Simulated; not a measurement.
# Zn3Eu, HSE06: a self-consistent calculation at fixed positions

Program: an electronic-structure code (development build), plane waves with its own PAW datasets. The cell is a known structure type with other elements put in, at an estimated volume. It was generated, and needn't be a real material.

## Input

Lengths are in Å, energies in eV and positions fractional. Keys for the starting density, mixing and convergence are left out.

```yaml
crystal:
  lattice:
    - [4.366044, 0.0, 0.0]
    - [0.0, 4.366044, 0.0]
    - [0.0, 0.0, 4.366044]
  atoms:
    - { symbol: Zn, position: [0.0, 0.5, 0.5] }
    - { symbol: Zn, position: [0.5, 0.0, 0.5] }
    - { symbol: Zn, position: [0.5, 0.5, 0.0] }
    - { symbol: Eu, position: [0.0, 0.0, 0.0] }
kpoints:
  mp_grid: { grid: [3, 3, 3], shift: [0, 0, 0] }
magnetization:
  spin_polarized: false
scf:
  occupations: { method: fermi_dirac }
hamiltonian:
  pseudopotentials: { kind: paw }
  xc: hse06
basis:
  ecutwfc: 420
```

## Result

The hybrid ran on the mesh above. Its free energy and density were then corrected to a 4×4×4 mesh, by adding the change that a PBE run showed between the two meshes.

- Free energy: -18718.0123 eV per cell, -4679.5031 eV per atom (its zero depends on the PAW datasets)
- Valence electrons: 53
- Spin: not polarised

Electrons near each atom are the smooth valence density's integral over a sphere (radii in Å: Zn 1.40, Eu 1.40). The spheres may overlap, only waves up to 11 Å⁻¹ are summed, and the values aren't ionic charges.

| Atom | Electrons |
|---|---|
| Zn 1 | 11.09 |
| Zn 2 | 11.09 |
| Zn 3 | 11.09 |
| Eu 4 | 14.60 |

Long-wave Fourier components of the smooth valence density, as its integral over the cell times exp(-iG·r), in electrons:

| h k l | d, Å | Re | Im |
|---|---|---|---|
| 0 0 1 | 4.366 | 2.48 | 0.00 |
| 0 1 0 | 4.366 | 2.48 | 0.00 |
| 1 0 0 | 4.366 | 2.48 | 0.00 |
| 0 1 1 | 3.087 | 1.05 | 0.00 |
| 0 1 -1 | 3.087 | 1.05 | 0.00 |
| 1 0 1 | 3.087 | 1.05 | 0.00 |
| 1 0 -1 | 3.087 | 1.05 | 0.00 |
| 1 1 0 | 3.087 | 1.05 | 0.00 |
| 1 -1 0 | 3.087 | 1.05 | 0.00 |
| 1 1 1 | 2.521 | 30.6 | 0.00 |
| 1 1 -1 | 2.521 | 30.6 | 0.00 |
| 1 -1 1 | 2.521 | 30.6 | 0.00 |
| 1 -1 -1 | 2.521 | 30.6 | 0.00 |
| 0 0 2 | 2.183 | 27.3 | 0.00 |

This state isn't known to be the ground state.
